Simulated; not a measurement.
# Br6, LDA with spin-orbit coupling: a self-consistent calculation at fixed positions

Program: an electronic-structure code (development build), plane waves with its own PAW datasets. The cell is a known structure type with other elements put in, then strained and with its atoms displaced. It was generated, and needn't be a real material.

## Input

Lengths are in Å, energies in eV and positions fractional. Keys for the starting density, mixing and convergence are left out.

```yaml
crystal:
  lattice:
    - [2.240634, 3.878229, -0.023578]
    - [-4.485999, 0.00272, 0.019717]
    - [-0.054182, -0.043531, 12.143327]
  atoms:
    - { symbol: Br, position: [0.939745, 0.968042, 0.422775] }
    - { symbol: Br, position: [0.00335, 0.010866, 0.769838] }
    - { symbol: Br, position: [0.00227, 0.000783, 0.106149] }
    - { symbol: Br, position: [0.628466, 0.322324, 0.598308] }
    - { symbol: Br, position: [0.659674, 0.33523, 0.937687] }
    - { symbol: Br, position: [0.703437, 0.328351, 0.270488] }
kpoints:
  mp_grid: { grid: [5, 5, 2], shift: [0.0, 0.0, 0.0] }
magnetization:
  noncollinear: true
  spin_orbit: true
scf:
  occupations: { method: cold, width: 0.0298 }
hamiltonian:
  pseudopotentials: { kind: paw_fr }
  xc: lda
basis:
  ecutwfc: 420
```

## Result

- Free energy: -16161.5798 eV per cell, -2693.5966 eV per atom (its zero depends on the PAW datasets)
- Energy extrapolated to zero smearing: -16161.5797 eV per cell
- Valence electrons: 42
- k-points at the start of the run: 26
- Spin: spinor wavefunctions, with every site's spin moment under 0.01 μB

Electrons near each atom are the smooth valence density's integral over a sphere (radii in Å: Br 1.40). The spheres may overlap, only waves up to 11 Å⁻¹ are summed, and the values aren't ionic charges.

| Atom | Electrons |
|---|---|
| Br 1 | 5.72 |
| Br 2 | 5.70 |
| Br 3 | 5.72 |
| Br 4 | 5.71 |
| Br 5 | 5.71 |
| Br 6 | 5.72 |

Long-wave Fourier components of the smooth valence density, as its integral over the cell times exp(-iG·r), in electrons:

| h k l | d, Å | Re | Im |
|---|---|---|---|
| 0 0 1 | 12.143 | 0.04 | -0.80 |
| 0 0 2 | 6.071 | -0.53 | 0.61 |
| 0 0 3 | 4.048 | 0.60 | -0.10 |
| 0 1 0 | 3.886 | 6.22 | -10.0 |
| 1 -1 0 | 3.881 | 5.91 | -9.27 |
| 1 0 0 | 3.880 | 5.61 | 11.4 |
| 1 -1 -1 | 3.709 | -0.81 | -1.40 |
| 0 1 1 | 3.705 | 0.47 | -0.80 |
| 1 0 -1 | 3.703 | -0.66 | 0.41 |
| 0 1 -1 | 3.696 | -0.55 | -0.24 |
| 1 0 1 | 3.688 | 2.20 | -2.46 |
| 1 -1 1 | 3.685 | 0.76 | 0.43 |
| 1 -1 -2 | 3.287 | 1.04 | -0.35 |
| 1 0 -2 | 3.280 | -0.35 | -0.27 |

This state isn't known to be the ground state.
